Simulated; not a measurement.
# WRbCsCl6, r2SCAN +U: a self-consistent calculation at fixed positions

Program: an electronic-structure code (development build), plane waves with its own PAW datasets. The cell is a crystal's, with a point defect. It was generated, and needn't be a real material.

## Input

Lengths are in Å, energies in eV and positions fractional. Keys for the starting density, mixing and convergence are left out.

```yaml
crystal:
  lattice:
    - [0.002507, 5.124185, 5.096728]
    - [5.121573, 0.103713, 4.995523]
    - [5.010761, 4.912167, 0.214525]
  atoms:
    - { symbol: W, position: [0.980572, 0.011866, 0.017767] }
    - { symbol: Rb, position: [0.26371, 0.233237, 0.217387] }
    - { symbol: Cs, position: [0.733714, 0.764777, 0.746102] }
    - { symbol: Cl, position: [0.238849, 0.760294, 0.772095] }
    - { symbol: Cl, position: [0.71736, 0.211162, 0.816127] }
    - { symbol: Cl, position: [0.730846, 0.281431, 0.239854] }
    - { symbol: Cl, position: [0.279905, 0.778907, 0.208298] }
    - { symbol: Cl, position: [0.771029, 0.769109, 0.253685] }
    - { symbol: Cl, position: [0.227603, 0.245656, 0.750542] }
kpoints:
  mp_grid: { grid: [3, 3, 3], shift: [0.0, 0.0, 0.0] }
magnetization:
  spin_polarized: false
scf:
  occupations: { method: cold, width: 0.0195 }
  lower_state_search: "off"
hamiltonian:
  pseudopotentials: { kind: paw }
  xc: r2scan
  hubbard:
    projectors: all-electron-ortho-atomic
    sites: [{ species: W, l: d, u_eff: 2.79 }]
basis:
  ecutwfc: 500
```

## Result

- Free energy: -25873.2591 eV per cell, -2874.8066 eV per atom (its zero depends on the PAW datasets)
- Energy extrapolated to zero smearing: -25873.2591 eV per cell
- Valence electrons: 74
- k-points at the start of the run: 14
- Spin: not polarised

Electrons near each atom are the smooth valence density's integral over a sphere (radii in Å: W 1.40, Rb 1.40, Cs 1.40, Cl 1.28). The spheres may overlap, only waves up to 11 Å⁻¹ are summed, and the values aren't ionic charges.

| Atom | Electrons |
|---|---|
| W 1 | 12.29 |
| Rb 2 | 7.46 |
| Cs 3 | 6.71 |
| Cl 4 | 6.25 |
| Cl 5 | 6.32 |
| Cl 6 | 6.25 |
| Cl 7 | 6.26 |
| Cl 8 | 6.35 |
| Cl 9 | 6.28 |

Eigenvalues of the Hubbard occupation matrices (for one spin):

- W 1 5d: 0.20 0.22 0.36 0.41 0.98

Long-wave Fourier components of the smooth valence density, as its integral over the cell times exp(-iG·r), in electrons:

| h k l | d, Å | Re | Im |
|---|---|---|---|
| 1 1 1 | 5.885 | 12.4 | -0.61 |
| 1 0 0 | 5.880 | 9.02 | 0.73 |
| 0 1 0 | 5.717 | 15.1 | -1.20 |
| 0 0 1 | 5.552 | 17.1 | -1.96 |
| 0 1 1 | 5.063 | 9.29 | -2.86 |
| 1 0 1 | 4.958 | 9.22 | -0.11 |
| 1 1 0 | 4.930 | 8.83 | 0.79 |
| 2 1 1 | 3.614 | 9.89 | 2.63 |
| 1 -1 0 | 3.583 | 8.68 | 0.17 |
| 1 2 1 | 3.575 | 8.83 | 2.79 |
| 1 1 2 | 3.503 | 8.26 | 2.17 |
| 1 0 -1 | 3.491 | 7.15 | 0.17 |
| 0 1 -1 | 3.389 | 9.40 | -1.83 |
| 0 2 1 | 3.061 | 6.85 | -1.21 |

This state isn't known to be the ground state.
